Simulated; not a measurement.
# Ni2TiGa, PBE: a self-consistent calculation at fixed positions

Program: an electronic-structure code (development build), plane waves with its own PAW datasets. The cell is strained, with displaced atoms. It was generated, and needn't be a real material.

## Input

Lengths are in Å, energies in eV and positions fractional. Keys for the starting density, mixing and convergence are left out.

```yaml
crystal:
  lattice:
    - [-0.007268, 2.996574, 3.005667]
    - [2.965895, -0.002194, 3.000593]
    - [2.975671, 3.001277, -0.011971]
  atoms:
    - { symbol: Ni, position: [0.246742, 0.288797, 0.245123] }
    - { symbol: Ni, position: [0.717187, 0.734372, 0.779795] }
    - { symbol: Ti, position: [0.551157, 0.467567, 0.472144] }
    - { symbol: Ga, position: [0.050341, 0.020368, 0.973417] }
kpoints:
  mp_grid: { grid: [5, 5, 5], shift: [0.5, 0.5, 0.0] }
magnetization:
  spin_polarized: false
scf:
  occupations: { method: fermi_dirac }
  lower_state_search: "off"
hamiltonian:
  pseudopotentials: { kind: paw }
  xc: pbe
basis:
  ecutwfc: 420
```

## Result

- Free energy: -17963.9024 eV per cell, -4490.9756 eV per atom (its zero depends on the PAW datasets)
- Energy extrapolated to zero smearing: -17963.8574 eV per cell
- Valence electrons: 61
- k-points at the start of the run: 63
- Spin: not polarised

Electrons near each atom are the smooth valence density's integral over a sphere (radii in Å: Ni 1.38, Ti 1.40, Ga 1.40). The spheres may overlap, only waves up to 11 Å⁻¹ are summed, and the values aren't ionic charges.

| Atom | Electrons |
|---|---|
| Ni 1 | 17.87 |
| Ni 2 | 17.87 |
| Ti 3 | 11.03 |
| Ga 4 | 12.40 |

Long-wave Fourier components of the smooth valence density, as the integral over the cell of the density times exp(-iG·r), in electrons:

| h k l | d, Å | Re | Im |
|---|---|---|---|
| 0 0 1 | 3.468 | 4.85 | -0.04 |
| 1 0 0 | 3.461 | -1.06 | -0.78 |
| 0 1 0 | 3.453 | -3.15 | -2.54 |
| 1 1 1 | 3.449 | 5.84 | -3.32 |
| 1 1 0 | 3.009 | -10.9 | -5.88 |
| 1 0 1 | 3.000 | -11.1 | -3.40 |
| 0 1 1 | 2.974 | -11.1 | 7.17 |
| 0 1 -1 | 2.127 | 33.2 | -1.84 |
| 2 1 1 | 2.122 | 32.1 | -3.77 |
| 1 0 -1 | 2.121 | 32.0 | -1.69 |
| 1 1 2 | 2.113 | 33.8 | -2.15 |
| 1 -1 0 | 2.111 | 32.9 | 0.12 |
| 1 2 1 | 2.109 | 32.1 | -3.80 |
| 1 1 -1 | 1.816 | -5.76 | -3.31 |

This state isn't known to be the ground state. Spin polarisation was switched off, and a magnetic state may lie much lower.
